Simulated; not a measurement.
# F8Ag2Na2, LDA: a self-consistent calculation at fixed positions

Program: an electronic-structure code (development build), plane waves with its own PAW datasets. The cell is a slab in vacuum. It was generated, and needn't be a real material.

## Input

Lengths are in Å, energies in eV and positions fractional. Keys for the starting density, mixing and convergence are left out.

```yaml
crystal:
  lattice:
    - [5.608255, 0.0, 0.0]
    - [2.613773, 5.925978, 0.0]
    - [0.0, 0.0, 21.65750906]
  atoms:
    - { symbol: F, position: [0.267563, 0.861207, 0.45312062] }
    - { symbol: F, position: [0.311882, 0.086434, 0.56258953] }
    - { symbol: F, position: [0.787308, 0.162136, 0.6013318] }
    - { symbol: F, position: [0.704934, 0.938548, 0.48225401] }
    - { symbol: F, position: [0.535217, 0.327152, 0.42369852] }
    - { symbol: F, position: [0.596599, 0.521668, 0.54353966] }
    - { symbol: F, position: [0.09785, 0.490756, 0.50196132] }
    - { symbol: F, position: [0.04818, 0.26085, 0.39247358] }
    - { symbol: Ag, position: [0.812413, 0.402728, 0.60752643] }
    - { symbol: Ag, position: [0.400967, 0.202572, 0.49489666] }
    - { symbol: Na, position: [0.119109, 0.800395, 0.54955541] }
    - { symbol: Na, position: [0.72044, 0.60295, 0.43746147] }
kpoints:
  mp_grid: { grid: [4, 3, 1], shift: [0.0, 0.0, 0.0] }
magnetization:
  spin_polarized: false
scf:
  occupations: { method: cold, width: 0.044 }
  lower_state_search: "off"
hamiltonian:
  pseudopotentials: { kind: paw }
  xc: lda
efield:
  axis: 3
  dipole_correction: true
basis:
  ecutwfc: 420
```

## Result

- Free energy: -24187.4625 eV per cell, -2015.6219 eV per atom (its zero depends on the PAW datasets)
- Energy extrapolated to zero smearing: -24187.4640 eV per cell
- Valence electrons: 112
- k-points at the start of the run: 7
- Spin: not polarised

Electrons near each atom are the smooth valence density's integral over a sphere (radii in Å: F 0.96, Ag 1.40, Na 1.40). The spheres may overlap, only waves up to 11 Å⁻¹ are summed, and the values aren't ionic charges.

| Atom | Electrons |
|---|---|
| F 1 | 6.49 |
| F 2 | 6.71 |
| F 3 | 6.92 |
| F 4 | 6.65 |
| F 5 | 6.54 |
| F 6 | 6.71 |
| F 7 | 6.65 |
| F 8 | 6.40 |
| Ag 9 | 19.30 |
| Ag 10 | 18.68 |
| Na 11 | 8.24 |
| Na 12 | 8.24 |

Long-wave Fourier components of the smooth valence density, as the integral over the cell of the density times exp(-iG·r), in electrons:

| h k l | d, Å | Re | Im |
|---|---|---|---|
| 0 0 1 | 21.657 | -101 | 8.67 |
| 0 0 2 | 10.829 | 73.0 | -12.8 |
| 0 0 3 | 7.219 | -38.1 | 10.5 |
| 0 1 0 | 5.926 | -9.64 | -26.6 |
| 0 1 1 | 5.716 | 11.3 | 18.5 |
| 0 1 -1 | 5.716 | 2.59 | 25.0 |
| 0 0 4 | 5.414 | 8.35 | -3.04 |
| 0 1 2 | 5.199 | -6.80 | -5.26 |
| 0 1 -2 | 5.199 | 6.48 | -14.1 |
| 1 0 0 | 5.131 | -6.31 | 7.29 |
| 1 1 0 | 5.005 | -3.17 | -12.7 |
| 1 0 1 | 4.993 | -0.95 | 1.13 |
| 1 0 -1 | 4.993 | 17.4 | -7.72 |
| 1 1 1 | 4.877 | 10.4 | 15.3 |

This state isn't known to be the ground state.
